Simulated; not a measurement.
# Eu2Nb2O6, PBE +U: a self-consistent calculation at fixed positions

Program: an electronic-structure code (development build), plane waves with its own PAW datasets. The cell is strained, with displaced atoms. It was generated, and needn't be a real material.

## Input

Lengths are in Å, energies in eV and positions fractional. Keys for the starting density, mixing and convergence are left out.

```yaml
crystal:
  lattice:
    - [-2.79444, 4.028916, 2.792402]
    - [5.552954, -0.013303, -0.017092]
    - [2.775636, 4.018103, -2.795916]
  atoms:
    - { symbol: Eu, position: [0.253531, 0.008391, 0.213867] }
    - { symbol: Eu, position: [0.752909, 0.018642, 0.72578] }
    - { symbol: Nb, position: [0.492352, 0.507728, 0.50314] }
    - { symbol: Nb, position: [0.017315, 0.52224, 0.001022] }
    - { symbol: O, position: [0.713918, 0.454491, 0.760696] }
    - { symbol: O, position: [0.279987, 0.523258, 0.238157] }
    - { symbol: O, position: [0.18855, 0.473106, 0.742266] }
    - { symbol: O, position: [0.761041, 0.995563, 0.284357] }
    - { symbol: O, position: [0.764918, 0.494737, 0.284958] }
    - { symbol: O, position: [0.217919, 0.997628, 0.727043] }
kpoints:
  mp_grid: { grid: [4, 5, 4], shift: [0.0, 0.0, 0.5] }
magnetization:
  spin_polarized: true
scf:
  occupations: { method: fermi_dirac }
hamiltonian:
  pseudopotentials: { kind: paw }
  xc: pbe
  hubbard:
    projectors: all-electron-ortho-atomic
    sites:
      - { species: Eu, l: f, u_eff: 4.77 }
      - { species: Nb, l: d, u_eff: 3.28 }
basis:
  ecutwfc: 420
```

## Result

- Free energy: -30046.2039 eV per cell, -3004.6204 eV per atom (its zero depends on the PAW datasets)
- Energy extrapolated to zero smearing: -30046.1783 eV per cell
- Valence electrons: 96
- k-points at the start of the run: 40
- Spin: collinear
- Total spin moment of the cell: about 12.1 μB

Electrons near each atom are the smooth valence density's integral over a sphere (radii in Å: Eu 1.40, Nb 1.40, O 0.95). The spheres may overlap, only waves up to 11 Å⁻¹ are summed, and the values aren't ionic charges. The spin moments are the program's own, from other spheres that don't overlap.

| Atom | Electrons | Spin moment, μB |
|---|---|---|
| Eu 1 | 14.89 | 6.75 |
| Eu 2 | 14.91 | 6.75 |
| Nb 3 | 12.37 | -0.34 |
| Nb 4 | 12.21 | -0.48 |
| O 5 | 5.78 | -0.01 |
| O 6 | 5.83 | 0.00 |
| O 7 | 5.83 | -0.02 |
| O 8 | 5.82 | 0.00 |
| O 9 | 5.81 | -0.03 |
| O 10 | 5.85 | 0.02 |

Long-wave Fourier components of the smooth valence density, as its integral over the cell times exp(-iG·r), in electrons:

| h k l | d, Å | Re | Im |
|---|---|---|---|
| 0 0 1 | 4.582 | -1.61 | 0.51 |
| 1 -1 0 | 4.580 | -1.38 | 0.52 |
| 1 0 0 | 4.579 | 1.71 | -0.97 |
| 0 1 1 | 4.560 | 3.71 | 1.08 |
| 1 0 1 | 4.024 | 2.66 | -4.22 |
| 1 -1 -1 | 3.945 | -3.66 | -3.23 |
| 0 1 0 | 3.921 | -3.22 | -1.94 |
| 2 -1 0 | 2.821 | -23.0 | -0.91 |
| 1 -1 1 | 2.814 | -21.9 | -5.32 |
| 0 1 2 | 2.813 | -21.3 | -3.35 |
| 1 1 1 | 2.803 | -22.1 | 0.08 |
| 1 0 -1 | 2.786 | 21.6 | -6.79 |
| 1 -2 -1 | 2.776 | 21.6 | -0.44 |
| 2 -1 1 | 2.420 | -1.61 | 0.95 |

A later search on this cell and these settings reached a state 4.0 meV per atom lower, so the state above isn't the ground state.
